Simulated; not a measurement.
# Ru4Nd2, r2SCAN: a self-consistent calculation at fixed positions

Program: an electronic-structure code (development build), plane waves with its own PAW datasets. The cell matches entry 1539330 of the Crystallography Open Database, at 1.013 times its volume per atom.

## Input

Lengths are in Å, energies in eV and positions fractional. Keys for the starting density, mixing and convergence are left out.

```yaml
crystal:
  lattice:
    - [0.0, 3.83554, 3.83554]
    - [3.83554, 0.0, 3.83554]
    - [3.83554, 3.83554, 0.0]
  atoms:
    - { symbol: Ru, position: [0.625, 0.625, 0.625] }
    - { symbol: Ru, position: [0.125, 0.625, 0.625] }
    - { symbol: Ru, position: [0.625, 0.625, 0.125] }
    - { symbol: Ru, position: [0.625, 0.125, 0.625] }
    - { symbol: Nd, position: [0.0, 0.0, 0.0] }
    - { symbol: Nd, position: [0.25, 0.25, 0.25] }
kpoints:
  mp_grid: { grid: [4, 4, 4], shift: [0.0, 0.0, 0.0] }
magnetization:
  spin_polarized: false
scf:
  occupations: { method: fermi_dirac }
  lower_state_search: standard
hamiltonian:
  pseudopotentials: { kind: paw }
  xc: r2scan
basis:
  ecutwfc: 500
```

## Result

- Free energy: -38249.0408 eV per cell, -6374.8401 eV per atom (its zero depends on the PAW datasets)
- Energy extrapolated to zero smearing: -38248.6666 eV per cell
- Valence electrons: 92
- k-points at the start of the run: 36 (the crystal's symmetry wasn't imposed)
- Spin: not polarised

Electrons near each atom are the smooth valence density's integral over a sphere (radii in Å: Ru 1.40, Nd 1.40). The spheres may overlap, only waves up to 11 Å⁻¹ are summed, and the values aren't ionic charges.

| Atom | Electrons |
|---|---|
| Ru 1 | 15.17 |
| Ru 2 | 15.17 |
| Ru 3 | 15.17 |
| Ru 4 | 15.17 |
| Nd 5 | 11.61 |
| Nd 6 | 11.61 |

Long-wave Fourier components of the smooth valence density, as its integral over the cell times exp(-iG·r), in electrons:

| h k l | d, Å | Re | Im |
|---|---|---|---|
| 1 1 1 | 4.429 | -8.24 | -8.24 |
| 0 0 1 | 4.429 | -8.24 | 8.24 |
| 0 1 0 | 4.429 | -8.23 | 8.23 |
| 1 0 0 | 4.429 | -8.24 | 8.24 |
| 1 1 2 | 2.712 | 11.1 | 0.00 |
| 1 2 1 | 2.712 | 11.2 | 0.00 |
| 1 -1 0 | 2.712 | 11.2 | 0.00 |
| 2 1 1 | 2.712 | 11.1 | 0.00 |
| 0 1 -1 | 2.712 | 11.2 | 0.00 |
| 1 0 -1 | 2.712 | 11.1 | 0.00 |
| 0 2 1 | 2.313 | 14.5 | 14.5 |
| 1 2 0 | 2.313 | 14.5 | 14.5 |
| 1 2 2 | 2.313 | 14.5 | -14.5 |
| 2 0 1 | 2.313 | 14.5 | 14.5 |

This state isn't known to be the ground state.
